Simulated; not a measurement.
# ZnLi2, a composed functional: a self-consistent calculation at fixed positions

Program: an electronic-structure code (development build), plane waves with its own PAW datasets. The cell is a known structure type with other elements put in, at an estimated volume. It was generated, and needn't be a real material.

## Input

Lengths are in Å, energies in eV and positions fractional. Keys for the starting density, mixing and convergence are left out.

```yaml
crystal:
  lattice:
    - [0.0, 2.56716, 2.56716]
    - [2.56716, 0.0, 2.56716]
    - [2.56716, 2.56716, 0.0]
  atoms:
    - { symbol: Zn, position: [0.0, 0.0, 0.0] }
    - { symbol: Li, position: [0.25, 0.25, 0.25] }
    - { symbol: Li, position: [0.75, 0.75, 0.75] }
kpoints:
  mp_grid: { grid: [6, 6, 6], shift: [0.0, 0.0, 0.0] }
magnetization:
  spin_polarized: false
scf:
  occupations: { method: fermi_dirac, width: 0.088 }
  lower_state_search: "off"
hamiltonian:
  pseudopotentials: { kind: paw }
  xc: { exchange: { pbe: 0.76, rpw86: 0.24 }, correlation: pbe }
basis:
  ecutwfc: 420
```

## Result

- Free energy: -3734.0780 eV per cell, -1244.6927 eV per atom (its zero depends on the PAW datasets)
- Energy extrapolated to zero smearing: -3734.0602 eV per cell
- Valence electrons: 18
- k-points at the start of the run: 16
- Spin: not polarised

Electrons near each atom are the smooth valence density's integral over a sphere (radii in Å: Zn 1.40, Li 1.40). The spheres may overlap, only waves up to 11 Å⁻¹ are summed, and the values aren't ionic charges.

| Atom | Electrons |
|---|---|
| Zn 1 | 11.53 |
| Li 2 | 3.57 |
| Li 3 | 3.57 |

Long-wave Fourier components of the smooth valence density, as its integral over the cell times exp(-iG·r), in electrons:

| h k l | d, Å | Re | Im |
|---|---|---|---|
| 0 1 0 | 2.964 | 8.32 | 0.00 |
| 1 0 0 | 2.964 | 8.32 | 0.00 |
| 1 1 1 | 2.964 | 8.32 | 0.00 |
| 0 0 1 | 2.964 | 8.32 | 0.00 |
| 0 1 1 | 2.567 | 4.26 | 0.00 |
| 1 0 1 | 2.567 | 4.26 | 0.00 |
| 1 1 0 | 2.567 | 4.26 | 0.00 |
| 1 -1 0 | 1.815 | 8.62 | 0.00 |
| 1 2 1 | 1.815 | 8.62 | 0.00 |
| 2 1 1 | 1.815 | 8.62 | 0.00 |
| 0 1 -1 | 1.815 | 8.62 | 0.00 |
| 1 0 -1 | 1.815 | 8.62 | 0.00 |
| 1 1 2 | 1.815 | 8.62 | 0.00 |
| 0 2 1 | 1.548 | 4.95 | 0.00 |

This state isn't known to be the ground state.
